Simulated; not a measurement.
# CaTlCs2Cl6, PBE: a self-consistent calculation at fixed positions

Program: an electronic-structure code (development build), plane waves with its own PAW datasets. The cell is a known structure type with other elements put in, then strained and with its atoms displaced. It was generated, and needn't be a real material.

## Input

Lengths are in Å, energies in eV and positions fractional. Keys for the starting density, mixing and convergence are left out.

```yaml
crystal:
  lattice:
    - [-0.071187, 5.695201, 5.597839]
    - [5.605338, -0.095245, 5.621897]
    - [5.491859, 5.605781, 0.018233]
  atoms:
    - { symbol: Ca, position: [0.010494, 0.000949, 0.990799] }
    - { symbol: Tl, position: [0.501582, 0.502795, 0.483716] }
    - { symbol: Cs, position: [0.252607, 0.270073, 0.244695] }
    - { symbol: Cs, position: [0.754284, 0.750526, 0.746246] }
    - { symbol: Cl, position: [0.75717, 0.240653, 0.248981] }
    - { symbol: Cl, position: [0.257998, 0.744514, 0.253303] }
    - { symbol: Cl, position: [0.255855, 0.738435, 0.764182] }
    - { symbol: Cl, position: [0.75837, 0.257055, 0.745156] }
    - { symbol: Cl, position: [0.243766, 0.249737, 0.752626] }
    - { symbol: Cl, position: [0.758955, 0.752332, 0.240169] }
kpoints:
  mp_grid: { grid: [3, 3, 3], shift: [0.5, 0.5, 0.0] }
magnetization:
  spin_polarized: false
scf:
  occupations: { method: fermi_dirac, width: 0.1137 }
  lower_state_search: "off"
hamiltonian:
  pseudopotentials: { kind: paw }
  xc: pbe
basis:
  ecutwfc: 420
```

## Result

- Free energy: -31096.9949 eV per cell, -3109.6995 eV per atom (its zero depends on the PAW datasets)
- Energy extrapolated to zero smearing: -31096.9261 eV per cell
- Valence electrons: 83
- k-points at the start of the run: 14
- Spin: not polarised

Electrons near each atom are the smooth valence density's integral over a sphere (radii in Å: Ca 1.40, Tl 1.40, Cs 1.40, Cl 1.28). The spheres may overlap, only waves up to 11 Å⁻¹ are summed, and the values aren't ionic charges.

| Atom | Electrons |
|---|---|
| Ca 1 | 8.38 |
| Tl 2 | 11.11 |
| Cs 3 | 6.67 |
| Cs 4 | 6.67 |
| Cl 5 | 6.19 |
| Cl 6 | 6.19 |
| Cl 7 | 6.19 |
| Cl 8 | 6.18 |
| Cl 9 | 6.20 |
| Cl 10 | 6.19 |

Long-wave Fourier components of the smooth valence density, as its integral over the cell times exp(-iG·r), in electrons:

| h k l | d, Å | Re | Im |
|---|---|---|---|
| 0 1 0 | 6.586 | -3.96 | 0.17 |
| 1 0 0 | 6.548 | -1.93 | -0.42 |
| 1 1 1 | 6.441 | -1.05 | -0.93 |
| 0 0 1 | 6.412 | -1.76 | -0.60 |
| 1 0 1 | 5.696 | 17.6 | 0.56 |
| 1 1 0 | 5.601 | 17.6 | 0.03 |
| 0 1 1 | 5.582 | 17.6 | 1.65 |
| 1 -1 0 | 4.053 | 15.3 | 1.55 |
| 0 1 -1 | 3.995 | 14.9 | -0.94 |
| 2 1 1 | 3.992 | 15.0 | -0.26 |
| 1 2 1 | 3.969 | 14.8 | -1.79 |
| 1 0 -1 | 3.939 | 14.8 | -2.52 |
| 1 1 2 | 3.923 | 14.8 | 2.85 |
| 1 -1 1 | 3.458 | -0.94 | -0.79 |

This state isn't known to be the ground state.
